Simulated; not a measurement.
# Pb2Nb6, PBE: a self-consistent calculation at fixed positions

Program: an electronic-structure code (development build), plane waves with its own PAW datasets. The cell is a known structure type with other elements put in, then strained and with its atoms displaced. It was generated, and needn't be a real material.

## Input

Lengths are in Å, energies in eV and positions fractional. Keys for the starting density, mixing and convergence are left out.

```yaml
crystal:
  lattice:
    - [5.183063, 0.024729, 0.024467]
    - [-2.570115, 4.473467, 0.004979]
    - [0.04336, 0.035223, 9.173125]
  atoms:
    - { symbol: Pb, position: [0.333365, 0.660664, 0.236546] }
    - { symbol: Pb, position: [0.630674, 0.318066, 0.75566] }
    - { symbol: Nb, position: [0.989301, 0.998058, 0.2578] }
    - { symbol: Nb, position: [0.954929, 0.948425, 0.747328] }
    - { symbol: Nb, position: [0.339196, 0.667902, 0.573875] }
    - { symbol: Nb, position: [0.707801, 0.334202, 0.087869] }
    - { symbol: Nb, position: [0.327743, 0.663227, 0.91748] }
    - { symbol: Nb, position: [0.68623, 0.354833, 0.42964] }
kpoints:
  mp_grid: { grid: [4, 4, 2], shift: [0.0, 0.0, 0.0] }
magnetization:
  spin_polarized: false
scf:
  occupations: { method: fermi_dirac, width: 0.0121 }
  lower_state_search: "off"
hamiltonian:
  pseudopotentials: { kind: paw }
  xc: pbe
basis:
  ecutwfc: 420
```

## Result

- Free energy: -51118.1379 eV per cell, -6389.7672 eV per atom (its zero depends on the PAW datasets)
- Energy extrapolated to zero smearing: -51118.1360 eV per cell
- Valence electrons: 106
- k-points at the start of the run: 20
- Spin: not polarised

Electrons near each atom are the smooth valence density's integral over a sphere (radii in Å: Pb 1.40, Nb 1.40). The spheres may overlap, only waves up to 11 Å⁻¹ are summed, and the values aren't ionic charges.

| Atom | Electrons |
|---|---|
| Pb 1 | 12.16 |
| Pb 2 | 12.16 |
| Nb 3 | 10.96 |
| Nb 4 | 10.97 |
| Nb 5 | 10.95 |
| Nb 6 | 10.97 |
| Nb 7 | 10.98 |
| Nb 8 | 10.96 |

Long-wave Fourier components of the smooth valence density, as its integral over the cell times exp(-iG·r), in electrons:

| h k l | d, Å | Re | Im |
|---|---|---|---|
| 0 0 1 | 9.173 | -0.19 | -0.06 |
| 0 0 2 | 4.586 | -18.7 | -0.96 |
| 1 0 0 | 4.506 | -9.22 | 3.45 |
| 0 1 0 | 4.486 | -11.4 | 3.20 |
| 1 -1 0 | 4.469 | -10.4 | 1.20 |
| 1 0 1 | 4.064 | -1.54 | -4.31 |
| 0 1 1 | 4.042 | -0.14 | 0.94 |
| 1 0 -1 | 4.026 | 2.63 | 2.86 |
| 1 -1 1 | 4.025 | 1.78 | 3.43 |
| 0 1 -1 | 4.018 | -0.13 | -1.27 |
| 1 -1 -1 | 4.011 | -7.08 | -0.16 |
| 1 0 2 | 3.234 | -11.1 | -0.69 |
| 0 1 2 | 3.219 | -14.6 | -0.93 |
| 1 -1 2 | 3.208 | -14.1 | 3.17 |

This state isn't known to be the ground state.
